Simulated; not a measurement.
# Ag6Te4Rb2Ir, r2SCAN: a self-consistent calculation at fixed positions

Program: an electronic-structure code (development build), plane waves with its own PAW datasets. The cell is a crystal's, with a point defect. It was generated, and needn't be a real material.

## Input

Lengths are in Å, energies in eV and positions fractional. Keys for the starting density, mixing and convergence are left out.

```yaml
crystal:
  lattice:
    - [0.081194, 4.766311, -0.085557]
    - [9.05062, -2.228874, -0.068625]
    - [3.824144, 0.219367, -8.883905]
  atoms:
    - { symbol: Ag, position: [0.661525, 0.386859, 0.539613] }
    - { symbol: Ag, position: [0.348571, 0.61157, 0.446702] }
    - { symbol: Te, position: [0.512198, 0.066501, 0.792766] }
    - { symbol: Te, position: [0.482719, 0.958575, 0.222025] }
    - { symbol: Te, position: [0.20039, 0.416662, 0.281911] }
    - { symbol: Te, position: [0.792308, 0.595847, 0.701589] }
    - { symbol: Ag, position: [0.103112, 0.10578, 0.608475] }
    - { symbol: Ag, position: [0.940444, 0.873015, 0.396025] }
    - { symbol: Rb, position: [0.137225, 0.242411, 0.96276] }
    - { symbol: Rb, position: [0.847875, 0.736235, 0.025112] }
    - { symbol: Ag, position: [0.616907, 0.165858, 0.381558] }
    - { symbol: Ag, position: [0.426819, 0.813201, 0.628124] }
    - { symbol: Ir, position: [0.260803, 0.615379, 0.920349] }
kpoints:
  mp_grid: { grid: [4, 2, 2], shift: [0.5, 0.5, 0.5] }
magnetization:
  spin_polarized: false
scf:
  occupations: { method: fermi_dirac }
  lower_state_search: "off"
hamiltonian:
  pseudopotentials: { kind: paw }
  xc: r2scan
basis:
  ecutwfc: 500
```

## Result

- Free energy: -92106.9295 eV per cell, -7085.1484 eV per atom (its zero depends on the PAW datasets)
- Energy extrapolated to zero smearing: -92106.8201 eV per cell
- Valence electrons: 213
- k-points at the start of the run: 8
- Spin: not polarised

Electrons near each atom are the smooth valence density's integral over a sphere (radii in Å: Ag 1.40, Te 1.40, Rb 1.40, Ir 1.40). The spheres may overlap, only waves up to 11 Å⁻¹ are summed, and the values aren't ionic charges.

| Atom | Electrons |
|---|---|
| Ag 1 | 17.95 |
| Ag 2 | 17.95 |
| Te 3 | 14.08 |
| Te 4 | 14.10 |
| Te 5 | 14.00 |
| Te 6 | 13.98 |
| Ag 7 | 17.93 |
| Ag 8 | 17.96 |
| Rb 9 | 7.48 |
| Rb 10 | 7.52 |
| Ag 11 | 17.90 |
| Ag 12 | 17.98 |
| Ir 13 | 15.71 |

Long-wave Fourier components of the smooth valence density, as its integral over the cell times exp(-iG·r), in electrons:

| h k l | d, Å | Re | Im |
|---|---|---|---|
| 0 0 1 | 8.832 | -59.6 | 7.25 |
| 0 1 0 | 8.306 | 5.93 | 12.0 |
| 0 1 1 | 7.845 | -13.2 | 1.84 |
| 0 1 -1 | 5.104 | 3.43 | 9.22 |
| 0 1 2 | 4.787 | -19.1 | -1.69 |
| 1 0 0 | 4.598 | -27.2 | -13.0 |
| 1 -1 0 | 4.557 | -16.5 | 8.06 |
| 0 2 1 | 4.533 | 32.7 | -16.6 |
| 0 0 2 | 4.416 | 8.58 | 13.9 |
| 1 0 1 | 4.347 | 10.1 | -16.0 |
| 1 -1 -1 | 4.185 | -21.3 | 9.38 |
| 0 2 0 | 4.153 | 8.51 | -19.8 |
| 1 -1 1 | 3.927 | 9.66 | 11.3 |
| 0 2 2 | 3.922 | -11.7 | -4.85 |

This state isn't known to be the ground state.
